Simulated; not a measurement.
# N2OC2SeH4, a composed functional: a self-consistent calculation at fixed positions

Program: an electronic-structure code (development build), plane waves with its own PAW datasets. The system is an isolated atom, molecule or cluster in a periodic box.

## Input

Lengths are in Å, energies in eV and positions fractional. Keys for the starting density, mixing and convergence are left out.

```yaml
crystal:
  lattice:
    - [13.24489, 0.0, 0.0]
    - [0.0, 11.10901, 0.0]
    - [0.0, 0.0, 12.706717]
  atoms:
    - { symbol: "N", position: [0.584646989, 0.518465242, 0.427250389] }
    - { symbol: O, position: [0.494582109, 0.581578158, 0.432688529] }
    - { symbol: C, position: [0.419070543, 0.51009262, 0.478079288] }
    - { symbol: C, position: [0.43298194, 0.497075281, 0.598628883] }
    - { symbol: "N", position: [0.517713655, 0.501970116, 0.634189332] }
    - { symbol: Se, position: [0.649053148, 0.529983975, 0.548101264] }
    - { symbol: H, position: [0.627560919, 0.561617008, 0.365810668] }
    - { symbol: H, position: [0.422625263, 0.418421842, 0.433554603] }
    - { symbol: H, position: [0.350946852, 0.539698765, 0.453529575] }
    - { symbol: H, position: [0.370624499, 0.485754176, 0.631197212] }
kpoints:
  mp_grid: { grid: [1, 1, 1], shift: [0.0, 0.0, 0.0] }
magnetization:
  spin_polarized: false
scf:
  occupations: { method: fixed }
  lower_state_search: "off"
hamiltonian:
  pseudopotentials: { kind: paw }
  xc: { exchange: rpbe, correlation: lda }
basis:
  ecutwfc: 420
```

## Result

- Free energy: -7450.3809 eV per cell, -745.0381 eV per atom (its zero depends on the PAW datasets)
- Valence electrons: 44
- k-points at the start of the run: 1
- Spin: not polarised

Electrons near each atom are the smooth valence density's integral over a sphere (radii in Å: N 1.02, O 0.95, C 1.06, Se 1.40, H 0.66). The spheres may overlap, only waves up to 11 Å⁻¹ are summed, and the values aren't ionic charges.

| Atom | Electrons |
|---|---|
| N 1 | 5.47 |
| O 2 | 6.01 |
| C 3 | 4.84 |
| C 4 | 5.17 |
| N 5 | 5.25 |
| Se 6 | 15.35 |
| H 7 | 0.87 |
| H 8 | 0.81 |
| H 9 | 1.00 |
| H 10 | 1.10 |

Long-wave Fourier components of the smooth valence density, as its integral over the cell times exp(-iG·r), in electrons:

| h k l | d, Å | Re | Im |
|---|---|---|---|
| 1 0 0 | 13.245 | -34.1 | 10.8 |
| 0 0 1 | 12.707 | -37.9 | 4.87 |
| 0 1 0 | 11.109 | -41.1 | 6.57 |
| 1 0 1 | 9.169 | 27.0 | -13.1 |
| 1 0 -1 | 9.169 | 30.9 | -6.77 |
| 1 1 0 | 8.511 | 29.1 | -15.3 |
| 1 -1 0 | 8.511 | 34.4 | -5.12 |
| 0 1 1 | 8.363 | 36.2 | -10.9 |
| 0 1 -1 | 8.363 | 34.7 | -0.94 |
| 1 1 1 | 7.072 | -23.8 | 16.9 |
| 1 1 -1 | 7.072 | -25.5 | 11.2 |
| 1 -1 1 | 7.072 | -26.6 | 8.70 |
| 1 -1 -1 | 7.072 | -32.1 | 0.96 |
| 2 0 0 | 6.622 | 12.6 | -11.4 |

This state isn't known to be the ground state.
